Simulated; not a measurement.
# Cr4Sm2, a composed functional: a self-consistent calculation at fixed positions

Program: an electronic-structure code (development build), plane waves with its own PAW datasets. The cell is a known structure type with other elements put in, at an estimated volume. It was generated, and needn't be a real material.

## Input

Lengths are in Å, energies in eV and positions fractional. Keys for the starting density, mixing and convergence are left out.

```yaml
crystal:
  lattice:
    - [0.0, 3.82822239, 3.82822239]
    - [3.82822239, 0.0, 3.82822239]
    - [3.82822239, 3.82822239, 0.0]
  atoms:
    - { symbol: Cr, position: [0.625, 0.625, 0.625] }
    - { symbol: Cr, position: [0.125, 0.625, 0.625] }
    - { symbol: Cr, position: [0.625, 0.625, 0.125] }
    - { symbol: Cr, position: [0.625, 0.125, 0.625] }
    - { symbol: Sm, position: [0.0, 0.0, 0.0] }
    - { symbol: Sm, position: [0.25, 0.25, 0.25] }
kpoints:
  mp_grid: { grid: [4, 4, 4], shift: [0.0, 0.0, 0.0] }
magnetization:
  spin_polarized: false
scf:
  occupations: { method: fermi_dirac, width: 0.1109 }
  lower_state_search: "off"
hamiltonian:
  pseudopotentials: { kind: paw }
  xc:
    exchange: { pbe: { weight: 1.0, kappa: 1.264, mu: 0.1774 } }
    correlation: lyp
basis:
  ecutwfc: 420
```

## Result

- Free energy: -29843.8057 eV per cell, -4973.9676 eV per atom (its zero depends on the PAW datasets)
- Energy extrapolated to zero smearing: -29842.9105 eV per cell
- Valence electrons: 88
- k-points at the start of the run: 8
- Spin: not polarised

Electrons near each atom are the smooth valence density's integral over a sphere (radii in Å: Cr 1.40, Sm 1.40). The spheres may overlap, only waves up to 11 Å⁻¹ are summed, and the values aren't ionic charges.

| Atom | Electrons |
|---|---|
| Cr 1 | 13.32 |
| Cr 2 | 13.32 |
| Cr 3 | 13.32 |
| Cr 4 | 13.32 |
| Sm 5 | 13.85 |
| Sm 6 | 13.85 |

Long-wave Fourier components of the smooth valence density, as its integral over the cell times exp(-iG·r), in electrons:

| h k l | d, Å | Re | Im |
|---|---|---|---|
| 0 0 1 | 4.420 | -4.57 | 4.57 |
| 0 1 0 | 4.420 | -4.57 | 4.57 |
| 1 0 0 | 4.420 | -4.57 | 4.57 |
| 1 1 1 | 4.420 | -4.57 | -4.57 |
| 0 1 -1 | 2.707 | 15.5 | 0.00 |
| 1 0 -1 | 2.707 | 15.5 | 0.00 |
| 1 1 2 | 2.707 | 15.5 | 0.00 |
| 1 2 1 | 2.707 | 15.5 | 0.00 |
| 1 -1 0 | 2.707 | 15.5 | 0.00 |
| 2 1 1 | 2.707 | 15.5 | 0.00 |
| 0 1 2 | 2.308 | 17.1 | 17.1 |
| 0 2 1 | 2.308 | 17.1 | 17.1 |
| 1 0 2 | 2.308 | 17.1 | 17.1 |
| 1 1 -1 | 2.308 | 17.1 | -17.1 |

This state isn't known to be the ground state.
